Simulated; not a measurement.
# CoFe, PBE: a self-consistent calculation at fixed positions

Program: an electronic-structure code (development build), plane waves with its own PAW datasets. The cell is a known structure type with other elements put in, at an estimated volume, with no exact symmetry. It was generated, and needn't be a real material.

## Input

Lengths are in Å, energies in eV and positions fractional. Keys for the starting density, mixing and convergence are left out.

```yaml
crystal:
  lattice:
    - [2.89236521, -0.03867272, -0.07960477]
    - [0.10354762, 2.82184902, -0.00986247]
    - [0.03129673, -0.09133998, 2.87184145]
  atoms:
    - { symbol: Co, position: [0.008225304, 0.02327184, 0.016517126], spin: 2.13, spin_axis: [0.0, 0.0, 1.0] }
    - { symbol: Fe, position: [0.516444045, 0.510556699, 0.462669343], spin: 2.84, spin_axis: [0.86603, 0.0, -0.5] }
kpoints:
  mp_grid: { grid: [6, 6, 6], shift: [0.0, 0.0, 0.5] }
magnetization:
  noncollinear: true
  spin_orbit: false
scf:
  occupations: { method: fermi_dirac }
hamiltonian:
  pseudopotentials: { kind: paw }
  xc: pbe
basis:
  ecutwfc: 420
```

## Result

The moments were held by a constraint that the input above leaves out: spin_locking {"lock_directions": true}.

- Free energy: -9605.9996 eV per cell, -4802.9998 eV per atom (its zero depends on the PAW datasets)
- Energy extrapolated to zero smearing: -9605.9184 eV per cell
- Valence electrons: 33
- k-points at the start of the run: 108
- Spin: spinor wavefunctions
- Total spin moment of the cell: about (2.2, 0.0, -1.3) μB

Electrons near each atom are the smooth valence density's integral over a sphere (radii in Å: Co 1.39, Fe 1.40). The spheres may overlap, only waves up to 11 Å⁻¹ are summed, and the values aren't ionic charges. The spin moments are the program's own, under a smooth weight round each atom that overlaps its neighbours', so an atom can show some of a neighbour's spin and they needn't add up to the total.

| Atom | Electrons | Spin moment (x, y, z), μB |
|---|---|---|
| Co 1 | 16.89 | 0.06, 0.00, -0.03 |
| Fe 2 | 15.82 | 2.14, 0.00, -1.24 |

Long-wave Fourier components of the smooth valence density, as its integral over the cell times exp(-iG·r), in electrons:

| h k l | d, Å | Re | Im |
|---|---|---|---|
| 1 0 0 | 2.893 | 1.25 | 0.52 |
| 0 0 1 | 2.871 | 1.45 | -3.89 |
| 0 1 0 | 2.821 | 1.11 | -1.06 |
| 1 0 -1 | 2.054 | 17.8 | -2.33 |
| 0 1 -1 | 2.048 | 17.9 | -2.94 |
| 1 1 0 | 2.043 | 17.9 | -3.35 |
| 1 0 1 | 2.022 | 17.9 | -0.39 |
| 1 -1 0 | 1.997 | 17.8 | 0.59 |
| 0 1 1 | 1.979 | 17.3 | -0.95 |
| 1 1 -1 | 1.694 | 1.66 | 1.98 |
| 1 -1 1 | 1.650 | 1.26 | -1.40 |
| 1 1 1 | 1.637 | 0.78 | -2.76 |
| 1 -1 -1 | 1.629 | 1.21 | 3.31 |
| 2 0 0 | 1.446 | 12.2 | -1.85 |
